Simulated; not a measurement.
# F6CdCr, r2SCAN +U: a self-consistent calculation at fixed positions

Program: an electronic-structure code (development build), plane waves with its own PAW datasets. The cell is a known structure type with other elements put in, at an estimated volume. It was generated, and needn't be a real material.

## Input

Lengths are in Å, energies in eV and positions fractional. Keys for the starting density, mixing and convergence are left out.

```yaml
crystal:
  lattice:
    - [5.210628, 0.0, 0.0]
    - [-2.605314, 4.512539, 0.0]
    - [0.0, -3.008356, 4.680182]
  atoms:
    - { symbol: F, position: [0.421, 0.23, 0.249] }
    - { symbol: F, position: [0.019, 0.44, 0.249] }
    - { symbol: F, position: [0.809, 0.828, 0.249] }
    - { symbol: F, position: [0.579, 0.77, 0.751] }
    - { symbol: F, position: [0.981, 0.56, 0.751] }
    - { symbol: F, position: [0.191, 0.172, 0.751] }
    - { symbol: Cd, position: [0.5, 0.0, 0.5] }
    - { symbol: Cr, position: [0.0, 0.0, 0.0] }
kpoints:
  mp_grid: { grid: [4, 5, 4], shift: [0.5, 0.0, 0.5] }
magnetization:
  spin_polarized: true
scf:
  occupations: { method: methfessel_paxton, width: 0.0117 }
hamiltonian:
  pseudopotentials: { kind: paw }
  xc: r2scan
  hubbard:
    projectors: all-electron-ortho-atomic
    sites: [{ species: Cr, l: d, u_eff: 6.23 }]
    double_counting: amf
basis:
  ecutwfc: 500
```

## Result

- Free energy: -16513.3556 eV per cell, -2064.1695 eV per atom (its zero depends on the PAW datasets)
- Energy extrapolated to zero smearing: -16513.3556 eV per cell
- Valence electrons: 76
- k-points at the start of the run: 40
- Spin: collinear
- Total spin moment of the cell: about 0.0 μB

Electrons near each atom are the smooth valence density's integral over a sphere (radii in Å: F 0.96, Cd 1.40, Cr 1.40). The spheres may overlap, only waves up to 11 Å⁻¹ are summed, and the values aren't ionic charges. The spin moments are the program's own, from other spheres that don't overlap.

| Atom | Electrons | Spin moment, μB |
|---|---|---|
| F 1 | 6.66 | 0.00 |
| F 2 | 6.66 | 0.03 |
| F 3 | 6.66 | -0.03 |
| F 4 | 6.66 | 0.00 |
| F 5 | 6.66 | 0.03 |
| F 6 | 6.66 | -0.03 |
| Cd 7 | 18.31 | 0.00 |
| Cr 8 | 13.34 | 0.00 |

Eigenvalues of the Hubbard occupation matrices (spin up; spin down):

- Cr 8 3d: 0.09 0.17 0.31 0.38 0.98; 0.09 0.17 0.31 0.38 0.98

Long-wave Fourier components of the smooth valence density, as its integral over the cell times exp(-iG·r), in electrons:

| h k l | d, Å | Re | Im |
|---|---|---|---|
| 0 0 1 | 4.680 | -5.03 | 0.00 |
| 0 1 -1 | 4.296 | 0.79 | 0.00 |
| 1 0 0 | 4.296 | 0.79 | 0.00 |
| 1 -1 0 | 4.296 | 0.79 | 0.00 |
| 0 1 0 | 3.796 | 21.3 | 0.00 |
| 1 0 -1 | 3.796 | 21.3 | 0.00 |
| 1 -1 1 | 3.796 | 21.3 | 0.00 |
| 0 1 -2 | 2.771 | 24.8 | 0.00 |
| 1 0 1 | 2.771 | 24.8 | 0.00 |
| 1 -1 -1 | 2.771 | 24.8 | 0.00 |
| 1 1 -1 | 2.605 | 6.97 | 0.00 |
| 1 -2 1 | 2.605 | 6.97 | 0.00 |
| 2 -1 0 | 2.605 | 6.97 | 0.00 |
| 0 1 1 | 2.384 | -8.18 | 0.00 |

This state isn't known to be the ground state.
